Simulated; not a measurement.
# SrPt3Al2, a composed functional: a self-consistent calculation at fixed positions

Program: an electronic-structure code (development build), plane waves with its own PAW datasets. The cell is strained, with displaced atoms. It was generated, and needn't be a real material.

## Input

Lengths are in Å, energies in eV and positions fractional. Keys for the starting density, mixing and convergence are left out.

```yaml
crystal:
  lattice:
    - [5.369494, 0.066793, -0.039009]
    - [-2.626902, 4.85592, 0.063845]
    - [-0.026823, 0.035206, 3.837243]
  atoms:
    - { symbol: Sr, position: [0.016201, 0.987648, 0.032731] }
    - { symbol: Pt, position: [0.479187, 0.00492, 0.465481] }
    - { symbol: Pt, position: [0.443905, 0.477087, 0.554917] }
    - { symbol: Pt, position: [0.985142, 0.547355, 0.469068] }
    - { symbol: Al, position: [0.709334, 0.348123, 0.014757] }
    - { symbol: Al, position: [0.349257, 0.660395, 0.026975] }
kpoints:
  mp_grid: { grid: [4, 4, 5], shift: [0.0, 0.5, 0.0] }
magnetization:
  spin_polarized: false
scf:
  occupations: { method: fermi_dirac }
  lower_state_search: "off"
hamiltonian:
  pseudopotentials: { kind: paw }
  xc: { exchange: b88, correlation: pbe }
basis:
  ecutwfc: 420
```

## Result

- Free energy: -42331.8158 eV per cell, -7055.3026 eV per atom (its zero depends on the PAW datasets)
- Energy extrapolated to zero smearing: -42331.7872 eV per cell
- Valence electrons: 70
- k-points at the start of the run: 40
- Spin: not polarised

Electrons near each atom are the smooth valence density's integral over a sphere (radii in Å: Sr 1.40, Pt 1.40, Al 1.40). The spheres may overlap, only waves up to 11 Å⁻¹ are summed, and the values aren't ionic charges.

| Atom | Electrons |
|---|---|
| Sr 1 | 8.23 |
| Pt 2 | 17.25 |
| Pt 3 | 17.34 |
| Pt 4 | 17.40 |
| Al 5 | 2.88 |
| Al 6 | 2.97 |

Long-wave Fourier components of the smooth valence density, as its integral over the cell times exp(-iG·r), in electrons:

| h k l | d, Å | Re | Im |
|---|---|---|---|
| 0 1 0 | 4.888 | -8.69 | 2.36 |
| 1 0 0 | 4.755 | -7.99 | -6.07 |
| 1 -1 0 | 4.657 | -8.23 | -5.85 |
| 0 0 1 | 3.837 | -29.9 | -2.51 |
| 0 1 1 | 3.045 | 15.0 | -5.92 |
| 1 -1 -1 | 2.993 | 16.3 | -4.23 |
| 1 0 -1 | 2.991 | 12.5 | 7.62 |
| 0 1 -1 | 2.991 | 12.4 | 3.90 |
| 1 0 1 | 2.980 | 14.5 | -0.63 |
| 1 -1 1 | 2.930 | 11.9 | 9.79 |
| 1 1 0 | 2.816 | -6.31 | 5.60 |
| 1 -2 0 | 2.756 | -7.47 | 2.57 |
| 2 -1 0 | 2.684 | -3.19 | -8.31 |
| 0 2 0 | 2.444 | 27.5 | -2.42 |

This state isn't known to be the ground state.
